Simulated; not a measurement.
# AlGa, PBE: a self-consistent calculation at fixed positions

Program: an electronic-structure code (development build), plane waves with its own PAW datasets. The cell is a known structure type with other elements put in, at an estimated volume. It was generated, and needn't be a real material.

## Input

Lengths are in Å, energies in eV and positions fractional. Keys for the starting density, mixing and convergence are left out.

```yaml
crystal:
  lattice:
    - [0.0, 2.816771, 2.816771]
    - [2.816771, 0.0, 2.816771]
    - [2.816771, 2.816771, 0.0]
  atoms:
    - { symbol: Al, position: [0.0, 0.0, 0.0] }
    - { symbol: Ga, position: [0.25, 0.25, 0.25] }
kpoints:
  mp_grid: { grid: [6, 6, 6], shift: [0.0, 0.0, 0.0] }
magnetization:
  spin_polarized: false
scf:
  occupations: { method: fermi_dirac }
  lower_state_search: "off"
hamiltonian:
  pseudopotentials: { kind: paw }
  xc: pbe
basis:
  ecutwfc: 420
```

## Result

- Free energy: -4319.4204 eV per cell, -2159.7102 eV per atom (its zero depends on the PAW datasets)
- Energy extrapolated to zero smearing: -4319.3957 eV per cell
- Valence electrons: 16
- k-points at the start of the run: 16
- Spin: not polarised

Electrons near each atom are the smooth valence density's integral over a sphere (radii in Å: Al 1.40, Ga 1.40). The spheres may overlap, only waves up to 11 Å⁻¹ are summed, and the values aren't ionic charges.

| Atom | Electrons |
|---|---|
| Al 1 | 2.18 |
| Ga 2 | 12.13 |

Long-wave Fourier components of the smooth valence density, as its integral over the cell times exp(-iG·r), in electrons:

| h k l | d, Å | Re | Im |
|---|---|---|---|
| 0 0 1 | 3.252 | 0.64 | -9.46 |
| 0 1 0 | 3.252 | 0.64 | -9.46 |
| 1 0 0 | 3.252 | 0.64 | -9.46 |
| 1 1 1 | 3.252 | 0.64 | 9.46 |
| 0 1 1 | 2.817 | -8.39 | 0.00 |
| 1 0 1 | 2.817 | -8.39 | 0.00 |
| 1 1 0 | 2.817 | -8.39 | 0.00 |
| 0 1 -1 | 1.992 | 6.78 | 0.00 |
| 1 0 -1 | 1.992 | 6.78 | 0.00 |
| 1 1 2 | 1.992 | 6.78 | 0.00 |
| 1 2 1 | 1.992 | 6.78 | 0.00 |
| 1 -1 0 | 1.992 | 6.78 | 0.00 |
| 2 1 1 | 1.992 | 6.78 | 0.00 |
| 1 1 -1 | 1.699 | -0.17 | -5.99 |

This state isn't known to be the ground state.
